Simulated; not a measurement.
# S2Ni2O2, PBE +U: a self-consistent calculation at fixed positions

Program: an electronic-structure code (development build), plane waves with its own PAW datasets. The cell is a known structure type with other elements put in, then strained and with its atoms displaced. It was generated, and needn't be a real material.

## Input

Lengths are in Å, energies in eV and positions fractional. Keys for the starting density, mixing and convergence are left out.

```yaml
crystal:
  lattice:
    - [3.445131, -0.025476, -0.016636]
    - [-0.025476, 3.322777, -0.039652]
    - [-0.03042, -0.072507, 6.213061]
  atoms:
    - { symbol: S, position: [0.246951, 0.246904, 0.167629] }
    - { symbol: S, position: [0.73255, 0.743792, 0.823601] }
    - { symbol: Ni, position: [0.256574, 0.260907, 0.637903], spin: 2.0 }
    - { symbol: Ni, position: [0.753009, 0.732302, 0.368721], spin: -2.0 }
    - { symbol: O, position: [0.748971, 0.241107, 0.005856] }
    - { symbol: O, position: [0.243856, 0.73662, 0.004097] }
kpoints:
  mp_grid: { grid: [5, 5, 3], shift: [0.5, 0.5, 0.5] }
magnetization:
  spin_polarized: true
scf:
  occupations: { method: methfessel_paxton, width: 0.0303 }
hamiltonian:
  pseudopotentials: { kind: paw }
  xc: pbe
  hubbard:
    projectors: all-electron-ortho-atomic
    sites: [{ species: Ni, l: d, u: 2.14, j: 0.62 }]
basis:
  ecutwfc: 420
```

## Result

- Free energy: -14606.2048 eV per cell, -2434.3675 eV per atom (its zero depends on the PAW datasets)
- Energy extrapolated to zero smearing: -14606.2048 eV per cell
- Valence electrons: 60
- k-points at the start of the run: 38
- Spin: collinear
- Total spin moment of the cell: about -0.1 μB

Electrons near each atom are the smooth valence density's integral over a sphere (radii in Å: S 1.32, Ni 1.38, O 0.95). The spheres may overlap, only waves up to 11 Å⁻¹ are summed, and the values aren't ionic charges. The spin moments are the program's own, from other spheres that don't overlap.

| Atom | Electrons | Spin moment, μB |
|---|---|---|
| S 1 | 5.47 | -0.01 |
| S 2 | 5.35 | -0.01 |
| Ni 3 | 17.20 | -0.06 |
| Ni 4 | 17.18 | -0.06 |
| O 5 | 5.64 | 0.00 |
| O 6 | 5.65 | 0.00 |

Long-wave Fourier components of the smooth valence density, as its integral over the cell times exp(-iG·r), in electrons:

| h k l | d, Å | Re | Im |
|---|---|---|---|
| 0 0 1 | 6.212 | -6.62 | 0.26 |
| 1 0 0 | 3.445 | -0.46 | 0.03 |
| 0 1 0 | 3.322 | -2.76 | -0.04 |
| 0 0 2 | 3.106 | 2.51 | -0.55 |
| 1 0 -1 | 3.025 | -15.8 | 0.37 |
| 1 0 1 | 3.000 | 16.3 | -1.46 |
| 0 1 -1 | 2.959 | -14.4 | -0.77 |
| 0 1 1 | 2.901 | 17.3 | -0.22 |
| 1 -1 0 | 2.410 | 19.6 | -0.81 |
| 1 1 0 | 2.373 | -19.3 | 0.62 |
| 1 0 -2 | 2.318 | 25.7 | 0.27 |
| 0 1 -2 | 2.296 | 25.5 | 1.45 |
| 1 0 2 | 2.295 | -24.9 | 1.45 |
| 1 -1 1 | 2.254 | -22.3 | 1.79 |

This state isn't known to be the ground state.
